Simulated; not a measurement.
# Hf2Au, PBE: a self-consistent calculation at fixed positions

Program: an electronic-structure code (development build), plane waves with its own PAW datasets. The cell is strained, with displaced atoms. It was generated, and needn't be a real material.

## Input

Lengths are in Å, energies in eV and positions fractional. Keys for the starting density, mixing and convergence are left out.

```yaml
crystal:
  lattice:
    - [-0.020366, 3.355618, 0.030708]
    - [3.334841, -0.020366, -0.002896]
    - [1.662438, 1.612473, -5.987728]
  atoms:
    - { symbol: Hf, position: [0.348174, 0.326289, 0.315508] }
    - { symbol: Hf, position: [0.690998, 0.689729, 0.672865] }
    - { symbol: Au, position: [0.988756, 0.017579, 0.003901] }
kpoints:
  mp_grid: { grid: [6, 6, 3], shift: [0.0, 0.0, 0.5] }
magnetization:
  spin_polarized: false
scf:
  occupations: { method: cold, width: 0.0257 }
  lower_state_search: "off"
hamiltonian:
  pseudopotentials: { kind: paw }
  xc: pbe
basis:
  ecutwfc: 420
```

## Result

- Free energy: -44593.1162 eV per cell, -14864.3721 eV per atom (its zero depends on the PAW datasets)
- Energy extrapolated to zero smearing: -44593.1162 eV per cell
- Valence electrons: 71
- k-points at the start of the run: 56
- Spin: not polarised

Electrons near each atom are the smooth valence density's integral over a sphere (radii in Å: Hf 1.40, Au 1.40). The spheres may overlap, only waves up to 11 Å⁻¹ are summed, and the values aren't ionic charges.

| Atom | Electrons |
|---|---|
| Hf 1 | 23.82 |
| Hf 2 | 23.80 |
| Au 3 | 17.87 |

Long-wave Fourier components of the smooth valence density, as its integral over the cell times exp(-iG·r), in electrons:

| h k l | d, Å | Re | Im |
|---|---|---|---|
| 0 0 1 | 6.001 | -3.40 | -1.15 |
| 1 0 0 | 3.247 | -4.60 | 3.00 |
| 1 0 1 | 3.216 | -8.77 | 2.43 |
| 0 1 1 | 3.214 | -10.8 | -1.36 |
| 0 1 0 | 3.212 | -2.65 | -0.63 |
| 0 0 2 | 3.000 | -9.76 | -2.15 |
| 1 0 -1 | 2.594 | 40.7 | -3.98 |
| 0 1 2 | 2.563 | 39.7 | -0.90 |
| 0 1 -1 | 2.559 | 40.5 | -3.52 |
| 1 0 2 | 2.548 | 40.0 | -1.29 |
| 1 -1 0 | 2.380 | 37.7 | -0.46 |
| 1 1 1 | 2.351 | 36.7 | -4.40 |
| 1 -1 -1 | 2.223 | -1.96 | 2.79 |
| 1 -1 1 | 2.201 | -5.09 | 1.75 |

This state isn't known to be the ground state.
